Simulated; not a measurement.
# AuLi2Sb, PBE: a self-consistent calculation at fixed positions

Program: an electronic-structure code (development build), plane waves with its own PAW datasets. The cell is strained, with displaced atoms. It was generated, and needn't be a real material.

## Input

Lengths are in Å, energies in eV and positions fractional. Keys for the starting density, mixing and convergence are left out.

```yaml
crystal:
  lattice:
    - [-0.027163, 3.192644, 3.204262]
    - [3.232457, -0.013023, 3.190121]
    - [3.188128, 3.134174, 0.031307]
  atoms:
    - { symbol: Au, position: [0.783931, 0.711608, 0.739952] }
    - { symbol: Li, position: [0.498893, 0.511736, 0.505533] }
    - { symbol: Sb, position: [0.025298, 0.990824, 0.011501] }
    - { symbol: Li, position: [0.24214, 0.199816, 0.249359] }
kpoints:
  mp_grid: { grid: [5, 5, 5], shift: [0.5, 0.0, 0.5] }
magnetization:
  spin_polarized: false
scf:
  occupations: { method: fermi_dirac }
  lower_state_search: "off"
hamiltonian:
  pseudopotentials: { kind: paw }
  xc: pbe
basis:
  ecutwfc: 420
```

## Result

- Free energy: -20044.9719 eV per cell, -5011.2430 eV per atom (its zero depends on the PAW datasets)
- Energy extrapolated to zero smearing: -20044.9676 eV per cell
- Valence electrons: 40
- k-points at the start of the run: 63
- Spin: not polarised

Electrons near each atom are the smooth valence density's integral over a sphere (radii in Å: Au 1.40, Li 1.40, Sb 1.40). The spheres may overlap, only waves up to 11 Å⁻¹ are summed, and the values aren't ionic charges.

| Atom | Electrons |
|---|---|
| Au 1 | 18.01 |
| Li 2 | 2.83 |
| Sb 3 | 13.32 |
| Li 4 | 2.90 |

Long-wave Fourier components of the smooth valence density, as the integral over the cell of the density times exp(-iG·r), in electrons:

| h k l | d, Å | Re | Im |
|---|---|---|---|
| 1 0 0 | 3.724 | 11.2 | 9.71 |
| 0 1 0 | 3.701 | 5.66 | 12.1 |
| 1 1 1 | 3.682 | 8.59 | -13.3 |
| 0 0 1 | 3.634 | 7.32 | 10.8 |
| 0 1 1 | 3.223 | -2.34 | -4.71 |
| 1 1 0 | 3.181 | -2.89 | -2.13 |
| 1 0 1 | 3.169 | -3.07 | -0.46 |
| 1 -1 0 | 2.285 | 17.5 | -5.55 |
| 1 2 1 | 2.271 | 17.5 | 2.74 |
| 2 1 1 | 2.261 | 17.7 | -2.71 |
| 1 0 -1 | 2.258 | 18.0 | -2.76 |
| 1 1 2 | 2.235 | 17.6 | 0.05 |
| 0 1 -1 | 2.229 | 17.8 | 2.75 |
| 0 2 1 | 1.951 | 6.83 | -4.02 |

This state isn't known to be the ground state.
